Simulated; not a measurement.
# IrCr3N, a composed functional: a self-consistent calculation at fixed positions

Program: an electronic-structure code (development build), plane waves with its own PAW datasets. The cell is a known structure type with other elements put in, at an estimated volume. It was generated, and needn't be a real material.

## Input

Lengths are in Å, energies in eV and positions fractional. Keys for the starting density, mixing and convergence are left out.

```yaml
crystal:
  lattice:
    - [3.800108, 0.0, 0.0]
    - [0.0, 3.800108, 0.0]
    - [0.0, 0.0, 3.800108]
  atoms:
    - { symbol: Ir, position: [0.0, 0.0, 0.0], spin: 1.0 }
    - { symbol: Cr, position: [0.0, 0.5, 0.5], spin: 3.0 }
    - { symbol: Cr, position: [0.5, 0.0, 0.5], spin: 3.0 }
    - { symbol: Cr, position: [0.5, 0.5, 0.0], spin: 3.0 }
    - { symbol: "N", position: [0.5, 0.5, 0.5] }
kpoints:
  mp_grid: { grid: [5, 5, 5], shift: [0, 0, 0] }
magnetization:
  spin_polarized: true
scf:
  occupations: { method: fermi_dirac, width: 0.0208 }
hamiltonian:
  pseudopotentials: { kind: paw }
  xc:
    exchange: pbe
    correlation: pbe
    exx: [{ coeff: 0.302, omega: 0.488 }, { coeff: 0.115 }]
basis:
  ecutwfc: 420
```

## Result

- Free energy: -22450.8145 eV per cell, -4490.1629 eV per atom (its zero depends on the PAW datasets)
- Energy extrapolated to zero smearing: -22450.8145 eV per cell
- Valence electrons: 64
- k-points at the start of the run: 10
- Spin: collinear
- Total spin moment of the cell: about 1.9 μB

Electrons near each atom are the smooth valence density's integral over a sphere (radii in Å: Ir 1.40, Cr 1.40, N 1.02). The spheres may overlap, only waves up to 11 Å⁻¹ are summed, and the values aren't ionic charges. The spin moments are the program's own, from other spheres that don't overlap.

| Atom | Electrons | Spin moment, μB |
|---|---|---|
| Ir 1 | 16.26 | -0.15 |
| Cr 2 | 14.26 | -2.37 |
| Cr 3 | 14.24 | 2.08 |
| Cr 4 | 14.24 | 2.07 |
| N 5 | 5.47 | -0.03 |

Long-wave Fourier components of the smooth valence density, as the integral over the cell of the density times exp(-iG·r), in electrons:

| h k l | d, Å | Re | Im |
|---|---|---|---|
| 0 0 1 | 3.800 | -2.50 | 0.00 |
| 0 1 0 | 3.800 | -2.49 | 0.00 |
| 1 0 0 | 3.800 | -2.40 | 0.00 |
| 0 1 1 | 2.687 | 3.27 | 0.00 |
| 0 1 -1 | 2.687 | 3.27 | 0.00 |
| 1 0 1 | 2.687 | 3.23 | 0.00 |
| 1 0 -1 | 2.687 | 3.23 | 0.00 |
| 1 1 0 | 2.687 | 3.23 | 0.00 |
| 1 -1 0 | 2.687 | 3.23 | 0.00 |
| 1 1 1 | 2.194 | 25.9 | 0.00 |
| 1 1 -1 | 2.194 | 25.9 | 0.00 |
| 1 -1 1 | 2.194 | 25.9 | 0.00 |
| 1 -1 -1 | 2.194 | 25.9 | 0.00 |
| 0 0 2 | 1.900 | 25.8 | 0.00 |

This state isn't known to be the ground state. A hybrid can settle in a wrong state on a partly filled d or f shell, so these values are doubtful.
